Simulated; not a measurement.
# Sb4Pr2Pd2, PBE: a self-consistent calculation at fixed positions

Program: an electronic-structure code (development build), plane waves with its own PAW datasets. The cell is strained, with displaced atoms. It was generated, and needn't be a real material.

## Input

Lengths are in Å, energies in eV and positions fractional. Keys for the starting density, mixing and convergence are left out.

```yaml
crystal:
  lattice:
    - [4.371769, 0.012504, 0.025984]
    - [0.012504, 4.373882, 0.005829]
    - [0.056999, 0.012787, 9.603903]
  atoms:
    - { symbol: Sb, position: [0.807105, 0.27353, 0.479671] }
    - { symbol: Sb, position: [0.244829, 0.834562, 0.493377] }
    - { symbol: Sb, position: [0.150145, 0.226509, 0.678708] }
    - { symbol: Sb, position: [0.809355, 0.703572, 0.370407] }
    - { symbol: Pr, position: [0.277263, 0.308041, 0.259896] }
    - { symbol: Pr, position: [0.73645, 0.686955, 0.771676] }
    - { symbol: Pd, position: [0.80712, 0.260511, 0.989897] }
    - { symbol: Pd, position: [0.260508, 0.753296, 0.985628] }
kpoints:
  mp_grid: { grid: [4, 4, 2], shift: [0.0, 0.0, 0.0] }
magnetization:
  spin_polarized: false
scf:
  occupations: { method: fermi_dirac }
  lower_state_search: "off"
hamiltonian:
  pseudopotentials: { kind: paw }
  xc: pbe
basis:
  ecutwfc: 420
```

## Result

- Free energy: -53741.6834 eV per cell, -6717.7104 eV per atom (its zero depends on the PAW datasets)
- Energy extrapolated to zero smearing: -53741.2575 eV per cell
- Valence electrons: 122
- k-points at the start of the run: 20
- Spin: not polarised

Electrons near each atom are the smooth valence density's integral over a sphere (radii in Å: Sb 1.40, Pr 1.40, Pd 1.40). The spheres may overlap, only waves up to 11 Å⁻¹ are summed, and the values aren't ionic charges.

| Atom | Electrons |
|---|---|
| Sb 1 | 14.11 |
| Sb 2 | 13.81 |
| Sb 3 | 13.57 |
| Sb 4 | 14.13 |
| Pr 5 | 10.60 |
| Pr 6 | 10.55 |
| Pd 7 | 17.07 |
| Pd 8 | 17.07 |

Long-wave Fourier components of the smooth valence density, as its integral over the cell times exp(-iG·r), in electrons:

| h k l | d, Å | Re | Im |
|---|---|---|---|
| 0 0 1 | 9.603 | -8.55 | 2.63 |
| 0 0 2 | 4.802 | 27.4 | 14.8 |
| 0 1 0 | 4.374 | -4.53 | -1.93 |
| 1 0 0 | 4.372 | 17.3 | -0.16 |
| 1 0 1 | 3.997 | -4.44 | 1.68 |
| 0 1 1 | 3.984 | -1.74 | 3.77 |
| 0 1 -1 | 3.977 | -4.85 | -3.14 |
| 1 0 -1 | 3.961 | -6.80 | -4.85 |
| 1 0 2 | 3.252 | -11.4 | 2.96 |
| 0 1 2 | 3.238 | -9.27 | -0.20 |
| 0 1 -2 | 3.229 | 22.6 | 9.25 |
| 1 0 -2 | 3.214 | 20.8 | 2.69 |
| 0 0 3 | 3.201 | 21.1 | -6.95 |
| 1 1 0 | 3.101 | 12.8 | -20.1 |

This state isn't known to be the ground state.
